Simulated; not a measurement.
# Zn3As4Li4, r2SCAN: a self-consistent calculation at fixed positions

Program: an electronic-structure code (development build), plane waves with its own PAW datasets. The cell is a known structure type with other elements put in, at an estimated volume. It was generated, and needn't be a real material.

## Input

Lengths are in Å, energies in eV and positions fractional. Keys for the starting density, mixing and convergence are left out.

```yaml
crystal:
  lattice:
    - [0.0, 6.353288, 0.0]
    - [4.165617, 0.0, 0.0]
    - [2.082808, 3.176644, -6.927196]
  atoms:
    - { symbol: Zn, position: [0.0, 0.0, 0.0] }
    - { symbol: Zn, position: [0.6315, 0.1315, 0.737] }
    - { symbol: Zn, position: [0.3685, 0.8685, 0.263] }
    - { symbol: As, position: [0.67334, 0.5, 0.0] }
    - { symbol: As, position: [0.32666, 0.5, 0.0] }
    - { symbol: As, position: [0.21219, 0.21219, 0.57562] }
    - { symbol: As, position: [0.78781, 0.78781, 0.42438] }
    - { symbol: Li, position: [0.6221, 0.3211, 0.3578] }
    - { symbol: Li, position: [0.0201, 0.3211, 0.3578] }
    - { symbol: Li, position: [0.3779, 0.6789, 0.6422] }
    - { symbol: Li, position: [0.9799, 0.6789, 0.6422] }
kpoints:
  mp_grid: { grid: [3, 5, 3], shift: [0.0, 0.5, 0.5] }
magnetization:
  spin_polarized: false
scf:
  occupations: { method: fermi_dirac, width: 0.031 }
  lower_state_search: "off"
hamiltonian:
  pseudopotentials: { kind: paw }
  xc: r2scan
basis:
  ecutwfc: 500
```

## Result

- Free energy: -30257.1581 eV per cell, -2750.6507 eV per atom (its zero depends on the PAW datasets)
- Energy extrapolated to zero smearing: -30257.1512 eV per cell
- Valence electrons: 108
- k-points at the start of the run: 16
- Spin: not polarised

Electrons near each atom are the smooth valence density's integral over a sphere (radii in Å: Zn 1.40, As 1.40, Li 1.40). The spheres may overlap, only waves up to 11 Å⁻¹ are summed, and the values aren't ionic charges.

| Atom | Electrons |
|---|---|
| Zn 1 | 10.86 |
| Zn 2 | 10.91 |
| Zn 3 | 10.91 |
| As 4 | 14.22 |
| As 5 | 14.22 |
| As 6 | 14.14 |
| As 7 | 14.14 |
| Li 8 | 3.07 |
| Li 9 | 3.07 |
| Li 10 | 3.07 |
| Li 11 | 3.07 |

Long-wave Fourier components of the smooth valence density, as its integral over the cell times exp(-iG·r), in electrons:

| h k l | d, Å | Re | Im |
|---|---|---|---|
| 0 0 1 | 6.927 | 5.43 | 0.00 |
| 1 0 0 | 5.775 | -8.39 | 0.00 |
| 1 0 1 | 5.775 | -8.39 | 0.00 |
| 0 1 0 | 3.989 | 0.84 | 0.00 |
| 0 1 1 | 3.989 | 0.84 | 0.00 |
| 1 0 2 | 3.736 | -4.14 | 0.00 |
| 1 0 -1 | 3.736 | -4.14 | 0.00 |
| 1 -1 0 | 3.484 | 20.8 | 0.00 |
| 1 1 1 | 3.484 | 20.8 | 0.00 |
| 0 0 2 | 3.464 | 24.1 | 0.00 |
| 2 0 1 | 3.177 | 28.6 | 0.00 |
| 1 -1 1 | 3.112 | 2.66 | 0.00 |
| 1 1 0 | 3.112 | 2.66 | 0.00 |
| 1 1 2 | 3.112 | 2.66 | 0.00 |

This state isn't known to be the ground state.
